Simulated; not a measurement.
# Mg6Ga6La6, PBE: a self-consistent calculation at fixed positions

Program: an electronic-structure code (development build), plane waves with its own PAW datasets. The cell is a crystal's, with a point defect. It was generated, and needn't be a real material.

## Input

Lengths are in Å, energies in eV and positions fractional. Keys for the starting density, mixing and convergence are left out.

```yaml
crystal:
  lattice:
    - [7.738751, -0.104598, -0.089218]
    - [-4.0139, 6.857834, 4.617776]
    - [3.906021, -6.748634, 4.372134]
  atoms:
    - { symbol: Mg, position: [0.339094, 0.048676, 0.397314] }
    - { symbol: Ga, position: [0.305566, 0.608941, 0.952493] }
    - { symbol: Ga, position: [0.655012, 0.421978, 0.094322] }
    - { symbol: Ga, position: [0.640383, 0.924342, 0.603014] }
    - { symbol: Ga, position: [0.997749, 0.990066, 0.996874] }
    - { symbol: Ga, position: [0.002143, 0.49713, 0.505331] }
    - { symbol: Mg, position: [0.244557, 0.253578, 0.235776] }
    - { symbol: Mg, position: [0.227233, 0.746968, 0.741458] }
    - { symbol: Mg, position: [0.745731, 0.105724, 0.374745] }
    - { symbol: Mg, position: [0.760519, 0.638757, 0.865852] }
    - { symbol: Mg, position: [0.975671, 0.369474, 0.140265] }
    - { symbol: Ga, position: [0.01226, 0.869741, 0.623686] }
    - { symbol: La, position: [0.580822, 0.998128, 0.984144] }
    - { symbol: La, position: [0.551006, 0.515187, 0.528628] }
    - { symbol: La, position: [0.433512, 0.713791, 0.278499] }
    - { symbol: La, position: [0.412304, 0.209823, 0.779582] }
    - { symbol: La, position: [0.019242, 0.773657, 0.198364] }
    - { symbol: La, position: [0.023086, 0.286765, 0.714844] }
kpoints:
  mp_grid: { grid: [3, 3, 3], shift: [0.0, 0.0, 0.5] }
magnetization:
  spin_polarized: false
scf:
  occupations: { method: fermi_dirac }
  lower_state_search: "off"
hamiltonian:
  pseudopotentials: { kind: paw }
  xc: pbe
basis:
  ecutwfc: 420
```

## Result

- Free energy: -71747.7156 eV per cell, -3985.9842 eV per atom (its zero depends on the PAW datasets)
- Energy extrapolated to zero smearing: -71747.5330 eV per cell
- Valence electrons: 204
- k-points at the start of the run: 14
- Spin: not polarised

Electrons near each atom are the smooth valence density's integral over a sphere (radii in Å: Mg 1.40, Ga 1.40, La 1.40). The spheres may overlap, only waves up to 11 Å⁻¹ are summed, and the values aren't ionic charges.

| Atom | Electrons |
|---|---|
| Mg 1 | 9.10 |
| Ga 2 | 12.15 |
| Ga 3 | 11.98 |
| Ga 4 | 12.01 |
| Ga 5 | 11.95 |
| Ga 6 | 11.93 |
| Mg 7 | 8.89 |
| Mg 8 | 8.97 |
| Mg 9 | 8.92 |
| Mg 10 | 8.92 |
| Mg 11 | 8.89 |
| Ga 12 | 11.83 |
| La 13 | 8.23 |
| La 14 | 8.20 |
| La 15 | 8.25 |
| La 16 | 8.21 |
| La 17 | 8.27 |
| La 18 | 8.19 |

Long-wave Fourier components of the smooth valence density, as the integral over the cell of the density times exp(-iG·r), in electrons:

| h k l | d, Å | Re | Im |
|---|---|---|---|
| 0 1 0 | 7.561 | 1.94 | 9.97 |
| 0 0 1 | 7.401 | 2.89 | 3.64 |
| 1 -1 1 | 6.789 | 9.65 | 0.82 |
| 0 1 -1 | 6.748 | 6.78 | -6.46 |
| 1 0 0 | 6.635 | 9.43 | -2.72 |
| 1 -1 0 | 5.930 | -5.05 | 0.93 |
| 1 0 1 | 5.797 | -0.14 | 1.68 |
| 1 -2 1 | 4.535 | 10.6 | 2.63 |
| 0 1 1 | 4.493 | -30.3 | 4.02 |
| 1 -1 2 | 4.408 | -7.17 | 0.90 |
| 1 1 0 | 4.386 | 2.84 | 3.68 |
| 1 0 -1 | 4.378 | -0.59 | -4.38 |
| 0 2 -1 | 4.061 | -5.57 | -2.90 |
| 0 1 -2 | 3.986 | -2.90 | -0.07 |

This state isn't known to be the ground state.
